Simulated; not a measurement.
# Cd6In2, PBE: a self-consistent calculation at fixed positions

Program: an electronic-structure code (development build), plane waves with its own PAW datasets. The cell is a known structure type with other elements put in, then strained and with its atoms displaced. It was generated, and needn't be a real material.

## Input

Lengths are in Å, energies in eV and positions fractional. Keys for the starting density, mixing and convergence are left out.

```yaml
crystal:
  lattice:
    - [3.396905, 5.153411, -0.02027]
    - [3.493579, -5.219043, -0.023103]
    - [0.028982, -0.001285, -4.698777]
  atoms:
    - { symbol: Cd, position: [0.340327, 0.153974, 0.766739] }
    - { symbol: Cd, position: [0.690102, 0.849056, 0.229406] }
    - { symbol: Cd, position: [0.135839, 0.29041, 0.235309] }
    - { symbol: Cd, position: [0.891275, 0.720822, 0.809892] }
    - { symbol: In, position: [0.39495, 0.669551, 0.750597] }
    - { symbol: In, position: [0.638103, 0.35275, 0.220069] }
    - { symbol: Cd, position: [0.836272, 0.168971, 0.781546] }
    - { symbol: Cd, position: [0.208045, 0.832019, 0.285439] }
kpoints:
  mp_grid: { grid: [3, 3, 4], shift: [0.5, 0.5, 0.5] }
magnetization:
  spin_polarized: false
scf:
  occupations: { method: fermi_dirac }
  lower_state_search: "off"
hamiltonian:
  pseudopotentials: { kind: paw }
  xc: pbe
basis:
  ecutwfc: 420
```

## Result

- Free energy: -60720.7806 eV per cell, -7590.0976 eV per atom (its zero depends on the PAW datasets)
- Energy extrapolated to zero smearing: -60720.7445 eV per cell
- Valence electrons: 146
- k-points at the start of the run: 18
- Spin: not polarised

Electrons near each atom are the smooth valence density's integral over a sphere (radii in Å: Cd 1.40, In 1.40). The spheres may overlap, only waves up to 11 Å⁻¹ are summed, and the values aren't ionic charges.

| Atom | Electrons |
|---|---|
| Cd 1 | 18.84 |
| Cd 2 | 18.89 |
| Cd 3 | 18.81 |
| Cd 4 | 18.85 |
| In 5 | 11.51 |
| In 6 | 11.52 |
| Cd 7 | 18.83 |
| Cd 8 | 18.81 |

Long-wave Fourier components of the smooth valence density, as its integral over the cell times exp(-iG·r), in electrons:

| h k l | d, Å | Re | Im |
|---|---|---|---|
| 0 1 0 | 5.789 | 18.1 | 0.85 |
| 1 0 0 | 5.689 | 7.38 | -0.92 |
| 1 -1 0 | 5.186 | 9.24 | 0.70 |
| 0 0 1 | 4.699 | 13.1 | -0.79 |
| 0 1 1 | 3.667 | 6.77 | -0.49 |
| 1 0 1 | 3.641 | -5.26 | 10.8 |
| 0 1 -1 | 3.629 | -7.80 | -4.29 |
| 1 0 -1 | 3.605 | 11.7 | 9.00 |
| 1 -1 -1 | 3.482 | -5.18 | 0.16 |
| 1 -1 1 | 3.481 | 16.2 | -0.49 |
| 1 1 0 | 3.445 | -8.04 | -1.01 |
| 1 -2 0 | 3.113 | -11.4 | 2.43 |
| 2 -1 0 | 3.067 | -13.7 | 6.85 |
| 0 2 0 | 2.894 | -52.1 | 2.76 |

This state isn't known to be the ground state.
